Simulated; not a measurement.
# BRu2Ge2, a composed functional: a self-consistent calculation at fixed positions

Program: an electronic-structure code (development build), plane waves with its own PAW datasets. The cell is a known structure type with other elements put in, then strained and with its atoms displaced. It was generated, and needn't be a real material.

## Input

Lengths are in Å, energies in eV and positions fractional. Keys for the starting density, mixing and convergence are left out.

```yaml
crystal:
  lattice:
    - [-0.007057, 3.953157, 0.007595]
    - [3.911884, -0.007057, -0.01011]
    - [1.964065, 1.964296, -4.49808]
  atoms:
    - { symbol: B, position: [0.91297, 0.969748, 0.015071] }
    - { symbol: Ru, position: [0.764927, 0.238608, 0.508179] }
    - { symbol: Ru, position: [0.315771, 0.766681, 0.442297] }
    - { symbol: Ge, position: [0.382033, 0.369169, 0.20748] }
    - { symbol: Ge, position: [0.67046, 0.643566, 0.771982] }
kpoints:
  mp_grid: { grid: [5, 5, 4], shift: [0.0, 0.5, 0.0] }
magnetization:
  spin_polarized: false
scf:
  occupations: { method: gaussian, width: 0.1192 }
  lower_state_search: "off"
hamiltonian:
  pseudopotentials: { kind: paw }
  xc: { exchange: r2scan, correlation: pbesol }
basis:
  ecutwfc: 500
```

## Result

- Free energy: -20563.7746 eV per cell, -4112.7549 eV per atom (its zero depends on the PAW datasets)
- Energy extrapolated to zero smearing: -20563.7682 eV per cell
- Valence electrons: 63
- k-points at the start of the run: 51
- Spin: not polarised

Electrons near each atom are the smooth valence density's integral over a sphere (radii in Å: B 1.15, Ru 1.40, Ge 1.40). The spheres may overlap, only waves up to 11 Å⁻¹ are summed, and the values aren't ionic charges.

| Atom | Electrons |
|---|---|
| B 1 | 2.17 |
| Ru 2 | 15.69 |
| Ru 3 | 15.71 |
| Ge 4 | 14.41 |
| Ge 5 | 14.21 |

Long-wave Fourier components of the smooth valence density, as its integral over the cell times exp(-iG·r), in electrons:

| h k l | d, Å | Re | Im |
|---|---|---|---|
| 0 0 1 | 4.497 | -17.8 | -3.75 |
| 1 0 0 | 3.624 | -15.1 | 3.90 |
| 1 0 1 | 3.614 | -18.6 | 2.73 |
| 0 1 1 | 3.594 | -14.4 | 0.06 |
| 0 1 0 | 3.580 | -10.2 | 0.83 |
| 1 -1 0 | 2.785 | 1.92 | 2.37 |
| 1 1 1 | 2.776 | -0.09 | 0.37 |
| 1 0 -1 | 2.393 | 16.1 | -4.25 |
| 0 1 2 | 2.385 | 1.08 | -0.97 |
| 1 0 2 | 2.384 | 8.82 | 0.33 |
| 1 -1 -1 | 2.375 | 16.6 | -5.76 |
| 0 1 -1 | 2.374 | 6.49 | -0.10 |
| 1 1 2 | 2.363 | 24.7 | 0.27 |
| 1 -1 1 | 2.361 | 19.4 | -1.28 |

This state isn't known to be the ground state.
